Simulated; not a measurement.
# AlAsNiCe2In8, PBE: a self-consistent calculation at fixed positions

Program: an electronic-structure code (development build), plane waves with its own PAW datasets. The cell is a stack of two films. It was generated, and needn't be a real material.

## Input

Lengths are in Å, energies in eV and positions fractional. Keys for the starting density, mixing and convergence are left out.

```yaml
crystal:
  lattice:
    - [4.259437, -0.008314, -0.008577]
    - [0.009906, -5.008253, 0.074746]
    - [-0.029096, -0.212812, 14.526381]
  atoms:
    - { symbol: Al, position: [0.481759, 0.989524, 0.070616] }
    - { symbol: As, position: [0.96225, 0.254863, 0.070432] }
    - { symbol: Ni, position: [0.420873, 0.091551, 0.223572] }
    - { symbol: Ce, position: [0.412206, 0.102254, 0.474776] }
    - { symbol: Ce, position: [0.427311, 0.092039, 0.783149] }
    - { symbol: In, position: [0.424526, 0.594877, 0.63067] }
    - { symbol: In, position: [0.92004, 0.090944, 0.632041] }
    - { symbol: In, position: [0.423134, 0.595425, 0.323242] }
    - { symbol: In, position: [0.91902, 0.091017, 0.328427] }
    - { symbol: In, position: [0.429801, 0.590174, 0.941273] }
    - { symbol: In, position: [0.915716, 0.089026, 0.936457] }
    - { symbol: In, position: [0.933709, 0.57939, 0.469956] }
    - { symbol: In, position: [0.933398, 0.598712, 0.785464] }
kpoints:
  mp_grid: { grid: [4, 4, 2], shift: [0.0, 0.5, 0.0] }
magnetization:
  spin_polarized: false
scf:
  occupations: { method: fermi_dirac }
  lower_state_search: "off"
hamiltonian:
  pseudopotentials: { kind: paw }
  xc: pbe
basis:
  ecutwfc: 420
```

## Result

- Free energy: -69166.5077 eV per cell, -5320.5006 eV per atom (its zero depends on the PAW datasets)
- Energy extrapolated to zero smearing: -69166.2608 eV per cell
- Valence electrons: 164
- k-points at the start of the run: 16
- Spin: not polarised

Electrons near each atom are the smooth valence density's integral over a sphere (radii in Å: Al 1.40, As 1.40, Ni 1.38, Ce 1.40, In 1.40). The spheres may overlap, only waves up to 11 Å⁻¹ are summed, and the values aren't ionic charges.

| Atom | Electrons |
|---|---|
| Al 1 | 2.20 |
| As 2 | 14.39 |
| Ni 3 | 17.46 |
| Ce 4 | 9.46 |
| Ce 5 | 9.45 |
| In 6 | 11.51 |
| In 7 | 11.59 |
| In 8 | 11.43 |
| In 9 | 11.59 |
| In 10 | 11.47 |
| In 11 | 11.93 |
| In 12 | 11.57 |
| In 13 | 11.54 |

Long-wave Fourier components of the smooth valence density, as its integral over the cell times exp(-iG·r), in electrons:

| h k l | d, Å | Re | Im |
|---|---|---|---|
| 0 0 1 | 14.521 | -5.13 | -0.08 |
| 0 0 2 | 7.261 | -3.93 | 10.2 |
| 0 1 0 | 5.007 | 11.1 | -19.4 |
| 0 0 3 | 4.840 | 13.5 | 10.8 |
| 0 1 1 | 4.777 | -10.1 | -26.6 |
| 0 1 -1 | 4.691 | 19.7 | 1.89 |
| 1 0 0 | 4.259 | 1.22 | -2.60 |
| 0 1 2 | 4.180 | -25.4 | -7.44 |
| 1 0 -1 | 4.092 | 11.8 | -9.31 |
| 1 0 1 | 4.083 | -2.62 | 12.4 |
| 0 1 -2 | 4.066 | -0.04 | 5.56 |
| 1 0 -2 | 3.680 | 20.7 | 8.63 |
| 1 0 2 | 3.667 | 16.9 | 7.65 |
| 0 0 4 | 3.630 | 7.47 | -0.68 |

This state isn't known to be the ground state.
